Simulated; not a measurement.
# Sn4Sb4, r2SCAN: a self-consistent calculation at fixed positions

Program: an electronic-structure code (development build), plane waves with its own PAW datasets. The cell is strained, with displaced atoms. It was generated, and needn't be a real material.

## Input

Lengths are in Å, energies in eV and positions fractional. Keys for the starting density, mixing and convergence are left out.

```yaml
crystal:
  lattice:
    - [6.829277, 3.417289, -0.01431]
    - [-0.006732, 6.848042, 0.005582]
    - [-0.00855, 0.002791, 3.411521]
  atoms:
    - { symbol: Sn, position: [0.236904, 0.114934, 0.402673] }
    - { symbol: Sn, position: [0.239852, 0.634079, 0.42292] }
    - { symbol: Sn, position: [0.743418, 0.409622, 0.466331] }
    - { symbol: Sn, position: [0.702067, 0.916559, 0.518758] }
    - { symbol: Sb, position: [0.980163, 0.99968, 0.043183] }
    - { symbol: Sb, position: [0.998378, 0.449441, 0.959293] }
    - { symbol: Sb, position: [0.571238, 0.162222, 0.050951] }
    - { symbol: Sb, position: [0.537217, 0.649322, 0.004375] }
kpoints:
  mp_grid: { grid: [3, 3, 5], shift: [0.0, 0.0, 0.5] }
magnetization:
  spin_polarized: false
scf:
  occupations: { method: gaussian, width: 0.0161 }
  lower_state_search: "off"
hamiltonian:
  pseudopotentials: { kind: paw }
  xc: r2scan
basis:
  ecutwfc: 500
```

## Result

- Free energy: -50136.1164 eV per cell, -6267.0145 eV per atom (its zero depends on the PAW datasets)
- Energy extrapolated to zero smearing: -50136.1162 eV per cell
- Valence electrons: 116
- k-points at the start of the run: 23
- Spin: not polarised

Electrons near each atom are the smooth valence density's integral over a sphere (radii in Å: Sn 1.40, Sb 1.40). The spheres may overlap, only waves up to 11 Å⁻¹ are summed, and the values aren't ionic charges.

| Atom | Electrons |
|---|---|
| Sn 1 | 12.48 |
| Sn 2 | 12.39 |
| Sn 3 | 13.00 |
| Sn 4 | 13.03 |
| Sb 5 | 13.41 |
| Sb 6 | 13.42 |
| Sb 7 | 13.89 |
| Sb 8 | 13.71 |

Long-wave Fourier components of the smooth valence density, as the integral over the cell of the density times exp(-iG·r), in electrons:

| h k l | d, Å | Re | Im |
|---|---|---|---|
| 1 0 0 | 6.833 | -0.82 | 10.1 |
| 0 1 0 | 6.127 | 1.06 | -3.99 |
| 1 1 0 | 6.117 | 3.54 | -4.37 |
| 1 -1 0 | 3.796 | -3.79 | 5.92 |
| 2 1 0 | 3.789 | -2.38 | -4.51 |
| 1 2 0 | 3.424 | -4.65 | 25.7 |
| 2 0 0 | 3.416 | -0.09 | -18.0 |
| 0 0 1 | 3.412 | 4.88 | -13.7 |
| 0 2 0 | 3.064 | 17.2 | -13.0 |
| 2 2 0 | 3.059 | -3.99 | -0.45 |
| 1 0 -1 | 3.058 | 8.79 | 3.23 |
| 1 0 1 | 3.046 | -3.64 | 6.90 |
| 0 1 1 | 2.985 | -4.09 | -7.95 |
| 1 1 -1 | 2.981 | 2.76 | 5.61 |

This state isn't known to be the ground state.
